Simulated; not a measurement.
# O6WBa2Ni, a composed functional: a self-consistent calculation at fixed positions

Program: an electronic-structure code (development build), plane waves with its own PAW datasets. The cell is a known structure type with other elements put in, at an estimated volume. It was generated, and needn't be a real material.

## Input

Lengths are in Å, energies in eV and positions fractional. Keys for the starting density, mixing and convergence are left out.

```yaml
crystal:
  lattice:
    - [0.0, 4.123604, 4.123604]
    - [4.123604, 0.0, 4.123604]
    - [4.123604, 4.123604, 0.0]
  atoms:
    - { symbol: O, position: [0.75, 0.25, 0.25] }
    - { symbol: O, position: [0.25, 0.75, 0.25] }
    - { symbol: O, position: [0.25, 0.75, 0.75] }
    - { symbol: O, position: [0.75, 0.25, 0.75] }
    - { symbol: O, position: [0.25, 0.25, 0.75] }
    - { symbol: O, position: [0.75, 0.75, 0.25] }
    - { symbol: W, position: [0.0, 0.0, 0.0] }
    - { symbol: Ba, position: [0.25, 0.25, 0.25] }
    - { symbol: Ba, position: [0.75, 0.75, 0.75] }
    - { symbol: Ni, position: [0.5, 0.5, 0.5] }
kpoints:
  mp_grid: { grid: [2, 2, 2], shift: [0, 0, 0] }
magnetization:
  spin_polarized: false
scf:
  occupations: { method: cold, width: 0.1371 }
hamiltonian:
  pseudopotentials: { kind: paw }
  xc: { preset: r2scan0, exx: 0.229 }
basis:
  ecutwfc: 500
```

## Result

The hybrid ran on the mesh above. Its free energy and density were then corrected to a 4×4×4 mesh, by adding the change that an r2SCAN run showed between the two meshes.

- Free energy: -31580.7070 eV per cell, -3158.0707 eV per atom (its zero depends on the PAW datasets)
- Valence electrons: 88
- k-points at the start of the run: 3
- Spin: not polarised

Electrons near each atom are the smooth valence density's integral over a sphere (radii in Å: O 0.95, W 1.40, Ba 1.40, Ni 1.38). The spheres may overlap, only waves up to 11 Å⁻¹ are summed, and the values aren't ionic charges.

| Atom | Electrons |
|---|---|
| O 1 | 5.68 |
| O 2 | 5.68 |
| O 3 | 5.68 |
| O 4 | 5.68 |
| O 5 | 5.68 |
| O 6 | 5.68 |
| W 7 | 12.37 |
| Ba 8 | 7.35 |
| Ba 9 | 7.35 |
| Ni 10 | 17.65 |

Long-wave Fourier components of the smooth valence density, as its integral over the cell times exp(-iG·r), in electrons:

| h k l | d, Å | Re | Im |
|---|---|---|---|
| 0 0 1 | 4.761 | -5.59 | 0.00 |
| 0 1 0 | 4.761 | -5.59 | 0.00 |
| 1 0 0 | 4.761 | -5.59 | 0.00 |
| 1 1 1 | 4.761 | -5.59 | 0.00 |
| 0 1 1 | 4.124 | 24.1 | 0.00 |
| 1 0 1 | 4.124 | 24.1 | 0.00 |
| 1 1 0 | 4.124 | 24.1 | 0.00 |
| 0 1 -1 | 2.916 | 17.7 | 0.00 |
| 1 0 -1 | 2.916 | 17.7 | 0.00 |
| 1 1 2 | 2.916 | 17.7 | 0.00 |
| 1 2 1 | 2.916 | 17.7 | 0.00 |
| 1 -1 0 | 2.916 | 17.7 | 0.00 |
| 2 1 1 | 2.916 | 17.7 | 0.00 |
| 0 1 2 | 2.487 | -6.72 | 0.00 |

This state isn't known to be the ground state.
